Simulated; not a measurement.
# CeSn2, PBE +U with spin-orbit coupling: a self-consistent calculation at fixed positions

Program: an electronic-structure code (development build), plane waves with its own PAW datasets. The cell is a known structure type with other elements put in, at an estimated volume. It was generated, and needn't be a real material.

## Input

Lengths are in Å, energies in eV and positions fractional. Keys for the starting density, mixing and convergence are left out.

```yaml
crystal:
  lattice:
    - [0.0, 3.305768, 3.305768]
    - [3.305768, 0.0, 3.305768]
    - [3.305768, 3.305768, 0.0]
  atoms:
    - { symbol: Ce, position: [0.0, 0.0, 0.0] }
    - { symbol: Sn, position: [0.25, 0.25, 0.25] }
    - { symbol: Sn, position: [0.75, 0.75, 0.75] }
kpoints:
  mp_grid: { grid: [5, 5, 5], shift: [0.0, 0.0, 0.0] }
magnetization:
  noncollinear: true
  spin_orbit: true
scf:
  occupations: { method: fermi_dirac }
hamiltonian:
  pseudopotentials: { kind: paw_fr }
  xc: pbe
  hubbard:
    projectors: all-electron-ortho-atomic
    sites: [{ species: Ce, l: f, u: 4.71, j: 0.67 }]
basis:
  ecutwfc: 420
```

## Result

- Free energy: -18631.2987 eV per cell, -6210.4329 eV per atom (its zero depends on the PAW datasets)
- Energy extrapolated to zero smearing: -18631.2306 eV per cell
- Valence electrons: 40
- k-points at the start of the run: 10
- Spin: spinor wavefunctions, with every site's spin moment under 0.01 μB

Electrons near each atom are the smooth valence density's integral over a sphere (radii in Å: Ce 1.40, Sn 1.40). The spheres may overlap, only waves up to 11 Å⁻¹ are summed, and the values aren't ionic charges.

| Atom | Electrons |
|---|---|
| Ce 1 | 9.75 |
| Sn 2 | 12.55 |
| Sn 3 | 12.55 |

Eigenvalues of the Hubbard occupation matrices (spin and orbital together):

- Ce 1 4f: 0.02 0.02 0.02 0.02 0.02 0.02 0.03 0.03 0.03 0.03 0.03 0.03 0.34 0.34

Long-wave Fourier components of the smooth valence density, as its integral over the cell times exp(-iG·r), in electrons:

| h k l | d, Å | Re | Im |
|---|---|---|---|
| 0 1 0 | 3.817 | 6.40 | 0.00 |
| 1 0 0 | 3.817 | 6.40 | 0.00 |
| 1 1 1 | 3.817 | 6.40 | 0.00 |
| 0 0 1 | 3.817 | 6.40 | 0.00 |
| 0 1 1 | 3.306 | -12.4 | 0.00 |
| 1 0 1 | 3.306 | -12.4 | 0.00 |
| 1 1 0 | 3.306 | -12.4 | 0.00 |
| 1 1 2 | 2.337 | 15.2 | 0.00 |
| 1 2 1 | 2.337 | 15.2 | 0.00 |
| 1 -1 0 | 2.337 | 15.2 | 0.00 |
| 2 1 1 | 2.337 | 15.2 | 0.00 |
| 0 1 -1 | 2.337 | 15.2 | 0.00 |
| 1 0 -1 | 2.337 | 15.2 | 0.00 |
| 1 2 2 | 1.994 | 1.37 | 0.00 |

A later search on this cell and these settings reached a state 282 meV per atom lower, so the state above isn't the ground state. An open f shell has many self-consistent states, and a run often ends in a higher one.
